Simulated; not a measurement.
# S4CuCr2, r2SCAN +U with spin-orbit coupling: a self-consistent calculation at fixed positions

Program: an electronic-structure code (development build), plane waves with its own PAW datasets. The cell is a known structure type with other elements put in, at an estimated volume. It was generated, and needn't be a real material.

## Input

Lengths are in Å, energies in eV and positions fractional. Keys for the starting density, mixing and convergence are left out.

```yaml
crystal:
  lattice:
    - [0.0, 3.22078, 0.0]
    - [5.92102, 0.0, 0.0]
    - [-2.665673, 1.61039, -5.800072]
  atoms:
    - { symbol: S, position: [0.3675, 0.9726, 0.265] }
    - { symbol: S, position: [0.6325, 0.0274, 0.735] }
    - { symbol: Cu, position: [0.0, 0.0, 0.0], spin: 1, spin_axis: [-0.40491, 0.24462, -0.88103] }
    - { symbol: S, position: [0.8938, 0.4493, 0.2124] }
    - { symbol: S, position: [0.1062, 0.5507, 0.7876] }
    - { symbol: Cr, position: [0.2561, 0.6904, 0.4878], spin: -3, spin_axis: [-0.40491, 0.24462, -0.88103] }
    - { symbol: Cr, position: [0.7439, 0.3096, 0.5122], spin: 3, spin_axis: [-0.40491, 0.24462, -0.88103] }
kpoints:
  mp_grid: { grid: [6, 4, 3], shift: [0.5, 0.5, 0.5] }
magnetization:
  noncollinear: true
  spin_orbit: true
scf:
  occupations: { method: fermi_dirac }
hamiltonian:
  pseudopotentials: { kind: paw_fr }
  xc: r2scan
  hubbard:
    projectors: all-electron-ortho-atomic
    sites:
      - { species: Cr, l: d, u_eff: 2.25 }
      - { species: Cu, l: d, u_eff: 4.82 }
basis:
  ecutwfc: 500
```

## Result

- Free energy: -17015.9807 eV per cell, -2430.8544 eV per atom (its zero depends on the PAW datasets)
- Energy extrapolated to zero smearing: -17015.9338 eV per cell
- Valence electrons: 71
- k-points at the start of the run: 72
- Spin: spinor wavefunctions
- Total spin moment of the cell: about (0.0, 0.0, 0.0) μB

Electrons near each atom are the smooth valence density's integral over a sphere (radii in Å: S 1.32, Cu 1.40, Cr 1.40). The spheres may overlap, only waves up to 11 Å⁻¹ are summed, and the values aren't ionic charges. The spin moments are the program's own, under a smooth weight round each atom that overlaps its neighbours', so an atom can show some of a neighbour's spin and they needn't add up to the total.

| Atom | Electrons | Spin moment (x, y, z), μB |
|---|---|---|
| S 1 | 5.39 | 0.02, -0.01, 0.04 |
| S 2 | 5.39 | -0.02, 0.01, -0.04 |
| Cu 3 | 18.77 | 0.00, 0.00, 0.00 |
| S 4 | 5.46 | -0.02, 0.01, -0.04 |
| S 5 | 5.46 | 0.02, -0.01, 0.04 |
| Cr 6 | 13.35 | 1.12, -0.68, 2.43 |
| Cr 7 | 13.35 | -1.12, 0.68, -2.43 |

Eigenvalues of the Hubbard occupation matrices (spin and orbital together):

- Cu 3 3d: 0.93 0.93 0.95 0.95 0.99 0.99 0.99 0.99 0.99 0.99
- Cr 6 3d: 0.07 0.10 0.11 0.24 0.27 0.51 0.51 0.97 0.97 0.98
- Cr 7 3d: 0.07 0.10 0.11 0.24 0.27 0.51 0.51 0.97 0.97 0.98

Long-wave Fourier components of the smooth valence density, as the integral over the cell of the density times exp(-iG·r), in electrons:

| h k l | d, Å | Re | Im |
|---|---|---|---|
| 0 0 1 | 5.800 | -5.63 | 0.00 |
| 0 1 0 | 5.380 | 8.76 | 0.00 |
| 0 1 -1 | 5.163 | 22.5 | 0.00 |
| 0 1 1 | 3.314 | 21.1 | 0.00 |
| 0 1 -2 | 3.163 | 11.0 | 0.00 |
| 1 0 0 | 3.103 | 14.7 | 0.00 |
| 1 0 1 | 3.103 | 14.7 | 0.00 |
| 0 2 -1 | 2.957 | 24.7 | 0.00 |
| 0 0 2 | 2.900 | 23.1 | 0.00 |
| 1 1 0 | 2.829 | 26.0 | 0.00 |
| 1 -1 1 | 2.829 | 26.0 | 0.00 |
| 0 2 0 | 2.690 | 8.67 | 0.00 |
| 0 2 -2 | 2.582 | -7.41 | 0.00 |
| 1 1 1 | 2.567 | -8.32 | 0.00 |

This state isn't known to be the ground state.
